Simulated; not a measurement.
# Mn2P2Li2, PBE0: a self-consistent calculation at fixed positions

Program: an electronic-structure code (development build), plane waves with its own PAW datasets. The cell is strained, with displaced atoms. It was generated, and needn't be a real material.

## Input

Lengths are in Å, energies in eV and positions fractional. Keys for the starting density, mixing and convergence are left out.

```yaml
crystal:
  lattice:
    - [4.106378, 0.01453, 0.002527]
    - [0.01453, 4.079838, -0.002208]
    - [0.003642, -0.003183, 5.910169]
  atoms:
    - { symbol: Mn, position: [0.017786, 0.982086, 0.00314], spin: 4.5 }
    - { symbol: Mn, position: [0.497078, 0.500157, 0.995371], spin: 4.5 }
    - { symbol: P, position: [0.004583, 0.498586, 0.759856] }
    - { symbol: P, position: [0.499004, 0.036365, 0.250684] }
    - { symbol: Li, position: [0.980813, 0.971237, 0.480101] }
    - { symbol: Li, position: [0.486371, 0.509111, 0.497158] }
kpoints:
  mp_grid: { grid: [5, 5, 3], shift: [0, 0, 0] }
magnetization:
  spin_polarized: true
scf:
  occupations: { method: fermi_dirac }
hamiltonian:
  pseudopotentials: { kind: paw }
  xc: pbe0
basis:
  ecutwfc: 420
```

## Result

- Free energy: -9723.0788 eV per cell, -1620.5131 eV per atom (its zero depends on the PAW datasets)
- Energy extrapolated to zero smearing: -9723.0788 eV per cell
- Valence electrons: 46
- k-points at the start of the run: 38
- Spin: collinear
- Total spin moment of the cell: about 0.0 μB

Electrons near each atom are the smooth valence density's integral over a sphere (radii in Å: Mn 1.40, P 1.39, Li 1.40). The spheres may overlap, only waves up to 11 Å⁻¹ are summed, and the values aren't ionic charges. The spin moments are the program's own, from other spheres that don't overlap.

| Atom | Electrons | Spin moment, μB |
|---|---|---|
| Mn 1 | 14.20 | -4.11 |
| Mn 2 | 14.21 | 4.09 |
| P 3 | 4.74 | 0.00 |
| P 4 | 4.74 | 0.00 |
| Li 5 | 2.87 | 0.01 |
| Li 6 | 2.88 | -0.01 |

Long-wave Fourier components of the smooth valence density, as its integral over the cell times exp(-iG·r), in electrons:

| h k l | d, Å | Re | Im |
|---|---|---|---|
| 0 0 1 | 5.910 | 21.9 | -0.24 |
| 1 0 0 | 4.106 | -0.09 | -1.61 |
| 0 1 0 | 4.080 | -0.18 | 1.16 |
| 1 0 1 | 3.374 | 0.19 | 2.40 |
| 1 0 -1 | 3.370 | 0.05 | -5.41 |
| 0 1 -1 | 3.359 | 0.27 | 6.09 |
| 0 1 1 | 3.356 | -0.64 | -4.51 |
| 0 0 2 | 2.955 | 20.5 | 0.96 |
| 1 1 0 | 2.905 | 20.4 | 1.22 |
| 1 -1 0 | 2.884 | 20.2 | -2.24 |
| 1 1 1 | 2.607 | 15.7 | -0.56 |
| 1 1 -1 | 2.607 | 15.1 | -0.20 |
| 1 -1 1 | 2.594 | 14.7 | -2.25 |
| 1 -1 -1 | 2.590 | 15.4 | -1.87 |

This state isn't known to be the ground state.
